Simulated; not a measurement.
# Pd5I2Al, a composed functional: a self-consistent calculation at fixed positions

Program: an electronic-structure code (development build), plane waves with its own PAW datasets. The cell is a slab in vacuum. It was generated, and needn't be a real material.

## Input

Lengths are in Å, energies in eV and positions fractional. Keys for the starting density, mixing and convergence are left out.

```yaml
crystal:
  lattice:
    - [3.94339, 0.0, 0.0]
    - [-1.897658, -9.552253, 0.0]
    - [0.0, 0.0, 20.59616674]
  atoms:
    - { symbol: Pd, position: [0.961606, 0.075041, 0.53890784] }
    - { symbol: I, position: [0.767708, 0.678731, 0.58730185] }
    - { symbol: I, position: [0.223237, 0.441114, 0.50161709] }
    - { symbol: Pd, position: [0.916384, 0.849387, 0.44922513] }
    - { symbol: Pd, position: [0.469684, 0.881005, 0.5575539] }
    - { symbol: Pd, position: [0.06891, 0.186299, 0.41269816] }
    - { symbol: Pd, position: [0.662886, 0.245047, 0.51425671] }
    - { symbol: Al, position: [0.513055, 0.996766, 0.43325636] }
kpoints:
  mp_grid: { grid: [5, 2, 1], shift: [0.5, 0.5, 0.0] }
magnetization:
  spin_polarized: false
scf:
  occupations: { method: fermi_dirac }
  lower_state_search: "off"
hamiltonian:
  pseudopotentials: { kind: paw }
  xc:
    exchange: { pbe: { weight: 1.0, kappa: 0.887, mu: 0.1497 } }
    correlation: pbe
efield:
  axis: 3
  dipole_correction: true
  amplitude: 0.084
basis:
  ecutwfc: 420
```

## Result

- Free energy: -50018.8072 eV per cell, -6252.3509 eV per atom (its zero depends on the PAW datasets)
- Energy extrapolated to zero smearing: -50018.7327 eV per cell
- Valence electrons: 127
- k-points at the start of the run: 5
- Spin: not polarised

Electrons near each atom are the smooth valence density's integral over a sphere (radii in Å: Pd 1.40, I 1.40, Al 1.40). The spheres may overlap, only waves up to 11 Å⁻¹ are summed, and the values aren't ionic charges.

| Atom | Electrons |
|---|---|
| Pd 1 | 17.38 |
| I 2 | 15.05 |
| I 3 | 15.04 |
| Pd 4 | 17.17 |
| Pd 5 | 17.22 |
| Pd 6 | 17.08 |
| Pd 7 | 17.38 |
| Al 8 | 2.10 |

Long-wave Fourier components of the smooth valence density, as its integral over the cell times exp(-iG·r), in electrons:

| h k l | d, Å | Re | Im |
|---|---|---|---|
| 0 0 1 | 20.596 | -118 | 5.07 |
| 0 0 2 | 10.298 | 92.2 | -9.68 |
| 0 1 0 | 9.552 | 25.9 | -6.47 |
| 0 1 1 | 8.666 | -35.5 | 4.22 |
| 0 1 -1 | 8.666 | -11.8 | 10.6 |
| 0 1 2 | 7.003 | 36.2 | -5.58 |
| 0 1 -2 | 7.003 | -1.04 | -14.1 |
| 0 0 3 | 6.865 | -58.7 | 13.5 |
| 0 1 3 | 5.575 | -26.1 | 10.8 |
| 0 1 -3 | 5.575 | 8.41 | 15.5 |
| 0 0 4 | 5.149 | 26.1 | -16.2 |
| 0 2 0 | 4.776 | -17.0 | 4.00 |
| 0 2 1 | 4.653 | 16.3 | -2.65 |
| 0 2 -1 | 4.653 | 12.4 | -8.83 |

This state isn't known to be the ground state.
